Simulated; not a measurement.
# Se6Yb2Ce2, a composed functional: a self-consistent calculation at fixed positions

Program: an electronic-structure code (development build), plane waves with its own PAW datasets. The cell is a known structure type with other elements put in, at an estimated volume. It was generated, and needn't be a real material.

## Input

Lengths are in Å, energies in eV and positions fractional. Keys for the starting density, mixing and convergence are left out.

```yaml
crystal:
  lattice:
    - [4.00165931, 0.0, 0.0]
    - [2.00082916, -6.52375889, 0.0]
    - [0.0, 0.0, -9.85939184]
  atoms:
    - { symbol: Se, position: [0.088, 0.824, 0.75] }
    - { symbol: Se, position: [0.912, 0.176, 0.25] }
    - { symbol: Yb, position: [0.0, 0.0, 0.0] }
    - { symbol: Yb, position: [0.0, 0.0, 0.5] }
    - { symbol: Se, position: [0.35551, 0.28898, 0.9366] }
    - { symbol: Se, position: [0.64449, 0.71102, 0.4366] }
    - { symbol: Se, position: [0.64449, 0.71102, 0.0634] }
    - { symbol: Se, position: [0.35551, 0.28898, 0.5634] }
    - { symbol: Ce, position: [0.74853, 0.50294, 0.75] }
    - { symbol: Ce, position: [0.25147, 0.49706, 0.25] }
kpoints:
  mp_grid: { grid: [5, 3, 2], shift: [0.5, 0.5, 0.0] }
magnetization:
  spin_polarized: false
scf:
  occupations: { method: methfessel_paxton, width: 0.0252 }
  lower_state_search: "off"
hamiltonian:
  pseudopotentials: { kind: paw }
  xc:
    exchange: { pbe: { weight: 1.0, kappa: 0.826, mu: 0.2044 } }
    correlation: lyp
basis:
  ecutwfc: 420
```

## Result

- Free energy: -73424.6262 eV per cell, -7342.4626 eV per atom (its zero depends on the PAW datasets)
- Energy extrapolated to zero smearing: -73424.6271 eV per cell
- Valence electrons: 168
- k-points at the start of the run: 16
- Spin: not polarised

Electrons near each atom are the smooth valence density's integral over a sphere (radii in Å: Se 1.40, Yb 1.40, Ce 1.40). The spheres may overlap, only waves up to 11 Å⁻¹ are summed, and the values aren't ionic charges.

| Atom | Electrons |
|---|---|
| Se 1 | 15.20 |
| Se 2 | 15.20 |
| Yb 3 | 22.12 |
| Yb 4 | 22.12 |
| Se 5 | 15.11 |
| Se 6 | 15.11 |
| Se 7 | 15.11 |
| Se 8 | 15.11 |
| Ce 9 | 9.22 |
| Ce 10 | 9.22 |

Long-wave Fourier components of the smooth valence density, as its integral over the cell times exp(-iG·r), in electrons:

| h k l | d, Å | Re | Im |
|---|---|---|---|
| 0 1 0 | 6.524 | 23.4 | 0.00 |
| 0 1 1 | 5.441 | -4.34 | 0.00 |
| 0 1 -1 | 5.441 | 4.34 | 0.00 |
| 0 0 2 | 4.930 | 35.5 | 0.00 |
| 0 1 2 | 3.933 | 30.6 | 0.00 |
| 0 1 -2 | 3.933 | 30.6 | 0.00 |
| 1 0 0 | 3.826 | 27.4 | 0.00 |
| 1 1 0 | 3.826 | 27.4 | 0.00 |
| 1 0 1 | 3.567 | 16.0 | 0.00 |
| 1 0 -1 | 3.567 | -16.0 | 0.00 |
| 1 1 1 | 3.567 | -16.0 | 0.00 |
| 1 1 -1 | 3.567 | 16.0 | 0.00 |
| 0 2 0 | 3.262 | -9.72 | 0.00 |
| 0 2 1 | 3.097 | -25.7 | 0.00 |

This state isn't known to be the ground state.
